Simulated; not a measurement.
# Rb4Se6B2, LDA with spin-orbit coupling: a self-consistent calculation at fixed positions

Program: an electronic-structure code (development build), plane waves with its own PAW datasets. The cell is a known structure type with other elements put in, at an estimated volume. It was generated, and needn't be a real material.

## Input

Lengths are in Å, energies in eV and positions fractional. Keys for the starting density, mixing and convergence are left out.

```yaml
crystal:
  lattice:
    - [0.0, 6.946729, 0.0]
    - [6.761204, -3.473364, 0.0]
    - [-1.266471, 3.473364, -8.02185]
  atoms:
    - { symbol: Rb, position: [0.8099, 0.4377, 0.8179] }
    - { symbol: Rb, position: [0.1901, 0.5623, 0.1821] }
    - { symbol: Se, position: [0.1117, 0.8156, 0.5922] }
    - { symbol: Se, position: [0.8883, 0.1844, 0.4078] }
    - { symbol: B, position: [0.1197, 0.054, 0.8146] }
    - { symbol: B, position: [0.8803, 0.946, 0.1854] }
    - { symbol: Se, position: [0.2864, 0.0, 0.0] }
    - { symbol: Se, position: [0.7136, 0.0, 0.0] }
    - { symbol: Rb, position: [0.586, 0.8029, 0.6309] }
    - { symbol: Rb, position: [0.414, 0.1971, 0.3691] }
    - { symbol: Se, position: [0.2984, 0.372, 0.7752] }
    - { symbol: Se, position: [0.7016, 0.628, 0.2248] }
kpoints:
  mp_grid: { grid: [3, 3, 3], shift: [0.0, 0.5, 0.5] }
magnetization:
  noncollinear: true
  spin_orbit: true
scf:
  occupations: { method: gaussian, width: 0.0843 }
hamiltonian:
  pseudopotentials: { kind: paw_fr }
  xc: lda
basis:
  ecutwfc: 420
```

## Result

- Free energy: -45289.1097 eV per cell, -3774.0925 eV per atom (its zero depends on the PAW datasets)
- Energy extrapolated to zero smearing: -45289.0855 eV per cell
- Valence electrons: 138
- k-points at the start of the run: 27 (the crystal's symmetry wasn't imposed)
- Spin: spinor wavefunctions, with every site's spin moment under 0.01 μB

Electrons near each atom are the smooth valence density's integral over a sphere (radii in Å: Rb 1.40, Se 1.40, B 1.15). The spheres may overlap, only waves up to 11 Å⁻¹ are summed, and the values aren't ionic charges.

| Atom | Electrons |
|---|---|
| Rb 1 | 7.45 |
| Rb 2 | 7.45 |
| Se 3 | 14.90 |
| Se 4 | 14.90 |
| B 5 | 2.21 |
| B 6 | 2.21 |
| Se 7 | 14.75 |
| Se 8 | 14.75 |
| Rb 9 | 7.45 |
| Rb 10 | 7.45 |
| Se 11 | 14.92 |
| Se 12 | 14.92 |

Long-wave Fourier components of the smooth valence density, as its integral over the cell times exp(-iG·r), in electrons:

| h k l | d, Å | Re | Im |
|---|---|---|---|
| 0 0 1 | 8.022 | 7.44 | 0.00 |
| 0 1 0 | 6.678 | 16.5 | 0.00 |
| 1 0 0 | 5.897 | 3.38 | 0.00 |
| 1 -1 1 | 5.897 | 3.38 | 0.00 |
| 1 0 1 | 5.619 | 8.42 | 0.00 |
| 1 -1 0 | 5.619 | 8.42 | 0.00 |
| 0 1 -1 | 5.578 | 6.32 | 0.00 |
| 0 1 1 | 4.779 | 11.2 | 0.00 |
| 1 0 -1 | 4.191 | -35.9 | 0.00 |
| 1 -1 2 | 4.191 | -35.9 | 0.00 |
| 0 0 2 | 4.011 | 0.84 | 0.00 |
| 1 -1 -1 | 3.903 | -2.36 | 0.00 |
| 1 0 2 | 3.903 | -2.36 | 0.00 |
| 1 1 0 | 3.761 | -1.83 | 0.00 |

This state isn't known to be the ground state.
